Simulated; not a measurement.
# Cs4Na2V2Cl12, r2SCAN: a self-consistent calculation at fixed positions

Program: an electronic-structure code (development build), plane waves with its own PAW datasets. The cell is strained, with displaced atoms. It was generated, and needn't be a real material.

## Input

Lengths are in Å, energies in eV and positions fractional. Keys for the starting density, mixing and convergence are left out.

```yaml
crystal:
  lattice:
    - [-5.095569, -0.025395, 5.14576]
    - [5.242196, 0.07567, 5.292387]
    - [0.101065, 10.091217, 0.050275]
  atoms:
    - { symbol: Cs, position: [0.983084, 0.478698, 0.233581] }
    - { symbol: Cs, position: [0.502578, 0.990984, 0.734645] }
    - { symbol: Cs, position: [0.008839, 0.499676, 0.738222] }
    - { symbol: Cs, position: [0.498221, 0.962645, 0.245813] }
    - { symbol: Na, position: [0.029365, 0.994766, 0.518114] }
    - { symbol: Na, position: [0.493546, 0.481046, 0.997816] }
    - { symbol: V, position: [0.00259, 0.999845, 0.012532] }
    - { symbol: V, position: [0.509414, 0.526279, 0.494836] }
    - { symbol: Cl, position: [0.23751, 0.772852, 0.012455] }
    - { symbol: Cl, position: [0.725254, 0.276991, 0.510514] }
    - { symbol: Cl, position: [0.955869, 0.988887, 0.769186] }
    - { symbol: Cl, position: [0.51307, 0.506352, 0.260134] }
    - { symbol: Cl, position: [0.224353, 0.696017, 0.49548] }
    - { symbol: Cl, position: [0.795274, 0.197708, 0.012814] }
    - { symbol: Cl, position: [0.05584, 0.027663, 0.231488] }
    - { symbol: Cl, position: [0.522255, 0.498666, 0.76984] }
    - { symbol: Cl, position: [0.267208, 0.295987, 0.472958] }
    - { symbol: Cl, position: [0.807429, 0.768197, 0.030053] }
    - { symbol: Cl, position: [0.228624, 0.193077, 0.007999] }
    - { symbol: Cl, position: [0.735954, 0.747214, 0.482114] }
kpoints:
  mp_grid: { grid: [3, 3, 2], shift: [0.0, 0.5, 0.5] }
magnetization:
  spin_polarized: false
scf:
  occupations: { method: fermi_dirac }
  lower_state_search: "off"
hamiltonian:
  pseudopotentials: { kind: paw }
  xc: r2scan
basis:
  ecutwfc: 500
```

## Result

- Free energy: -44593.3049 eV per cell, -2229.6652 eV per atom (its zero depends on the PAW datasets)
- Energy extrapolated to zero smearing: -44592.9527 eV per cell
- Valence electrons: 164
- k-points at the start of the run: 9
- Spin: not polarised

Electrons near each atom are the smooth valence density's integral over a sphere (radii in Å: Cs 1.40, Na 1.40, V 1.40, Cl 1.28). The spheres may overlap, only waves up to 11 Å⁻¹ are summed, and the values aren't ionic charges.

| Atom | Electrons |
|---|---|
| Cs 1 | 6.70 |
| Cs 2 | 6.68 |
| Cs 3 | 6.68 |
| Cs 4 | 6.70 |
| Na 5 | 8.26 |
| Na 6 | 8.37 |
| V 7 | 12.71 |
| V 8 | 11.94 |
| Cl 9 | 6.28 |
| Cl 10 | 6.24 |
| Cl 11 | 6.27 |
| Cl 12 | 6.28 |
| Cl 13 | 6.28 |
| Cl 14 | 6.38 |
| Cl 15 | 6.33 |
| Cl 16 | 6.26 |
| Cl 17 | 6.25 |
| Cl 18 | 6.31 |
| Cl 19 | 6.34 |
| Cl 20 | 6.27 |

Long-wave Fourier components of the smooth valence density, as the integral over the cell of the density times exp(-iG·r), in electrons:

| h k l | d, Å | Re | Im |
|---|---|---|---|
| 0 0 1 | 10.089 | 1.61 | -4.58 |
| 0 1 0 | 7.448 | 0.70 | 2.54 |
| 1 0 0 | 7.241 | 3.42 | -0.62 |
| 0 1 1 | 6.052 | 17.4 | -2.35 |
| 0 1 -1 | 5.933 | 16.7 | -2.84 |
| 1 0 -1 | 5.903 | 17.3 | -0.33 |
| 1 0 1 | 5.863 | 11.0 | -0.33 |
| 1 1 0 | 5.217 | 35.6 | -3.61 |
| 1 -1 0 | 5.167 | 36.6 | 0.01 |
| 0 0 2 | 5.045 | 34.9 | -5.49 |
| 1 1 1 | 4.652 | -3.00 | 1.90 |
| 1 -1 -1 | 4.636 | 3.02 | 1.08 |
| 1 1 -1 | 4.617 | 9.74 | -1.94 |
| 1 -1 1 | 4.563 | 2.22 | -3.83 |

This state isn't known to be the ground state.
